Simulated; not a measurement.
# Sn4O4H2I2, a composed functional: a self-consistent calculation at fixed positions

Program: an electronic-structure code (development build), plane waves with its own PAW datasets. The cell is disordered. It was generated, and needn't be a real material.

## Input

Lengths are in Å, energies in eV and positions fractional. Keys for the starting density, mixing and convergence are left out.

```yaml
crystal:
  lattice:
    - [6.21918, 1.408051, -0.178827]
    - [-0.587569, 6.469369, -1.133434]
    - [0.458788, 0.358495, 5.921719]
  atoms:
    - { symbol: Sn, position: [0.705314, 0.672605, 0.842312] }
    - { symbol: Sn, position: [0.372666, 0.564524, 0.470107] }
    - { symbol: Sn, position: [0.056108, 0.003529, 0.051114] }
    - { symbol: Sn, position: [0.876208, 0.416885, 0.363743] }
    - { symbol: O, position: [0.013458, 0.254088, 0.727724] }
    - { symbol: O, position: [0.344905, 0.079295, 0.369505] }
    - { symbol: O, position: [0.146952, 0.942105, 0.597293] }
    - { symbol: O, position: [0.690378, 0.065526, 0.330331] }
    - { symbol: H, position: [0.681583, 0.721984, 0.249693] }
    - { symbol: H, position: [0.392867, 0.241418, 0.137597] }
    - { symbol: I, position: [0.204423, 0.523254, 0.975585] }
    - { symbol: I, position: [0.619395, 0.15818, 0.786391] }
kpoints:
  mp_grid: { grid: [3, 3, 3], shift: [0.5, 0.5, 0.5] }
magnetization:
  spin_polarized: false
scf:
  occupations: { method: cold, width: 0.1159 }
  lower_state_search: "off"
hamiltonian:
  pseudopotentials: { kind: paw }
  xc: { exchange: slater, correlation: lyp }
basis:
  ecutwfc: 420
```

## Result

- Free energy: -40062.9164 eV per cell, -3338.5764 eV per atom (its zero depends on the PAW datasets)
- Energy extrapolated to zero smearing: -40062.9175 eV per cell
- Valence electrons: 116
- k-points at the start of the run: 14
- Spin: not polarised

Electrons near each atom are the smooth valence density's integral over a sphere (radii in Å: Sn 1.40, O 0.95, H 0.66, I 1.40). The spheres may overlap, only waves up to 11 Å⁻¹ are summed, and the values aren't ionic charges.

| Atom | Electrons |
|---|---|
| Sn 1 | 12.00 |
| Sn 2 | 11.97 |
| Sn 3 | 11.90 |
| Sn 4 | 12.00 |
| O 5 | 5.28 |
| O 6 | 5.16 |
| O 7 | 5.20 |
| O 8 | 5.23 |
| H 9 | 0.47 |
| H 10 | 0.43 |
| I 11 | 15.01 |
| I 12 | 14.89 |

Long-wave Fourier components of the smooth valence density, as its integral over the cell times exp(-iG·r), in electrons:

| h k l | d, Å | Re | Im |
|---|---|---|---|
| 0 1 0 | 6.480 | -6.39 | -9.81 |
| 1 0 0 | 6.302 | 4.21 | -1.00 |
| 0 0 1 | 5.890 | 4.51 | 9.63 |
| 1 1 0 | 4.880 | 8.06 | 3.71 |
| 0 1 -1 | 4.667 | 2.14 | 3.66 |
| 1 0 1 | 4.481 | 2.90 | -8.78 |
| 1 -1 0 | 4.226 | -5.48 | 8.30 |
| 1 0 -1 | 4.145 | 17.7 | 4.73 |
| 0 1 1 | 4.104 | 1.90 | 6.12 |
| 1 1 -1 | 3.827 | 1.76 | 12.9 |
| 1 1 1 | 3.692 | -10.0 | 11.3 |
| 1 -1 1 | 3.679 | 8.44 | 6.13 |
| 0 2 0 | 3.240 | 23.1 | -23.3 |
| 1 -1 -1 | 3.232 | 9.93 | 0.52 |

This state isn't known to be the ground state.
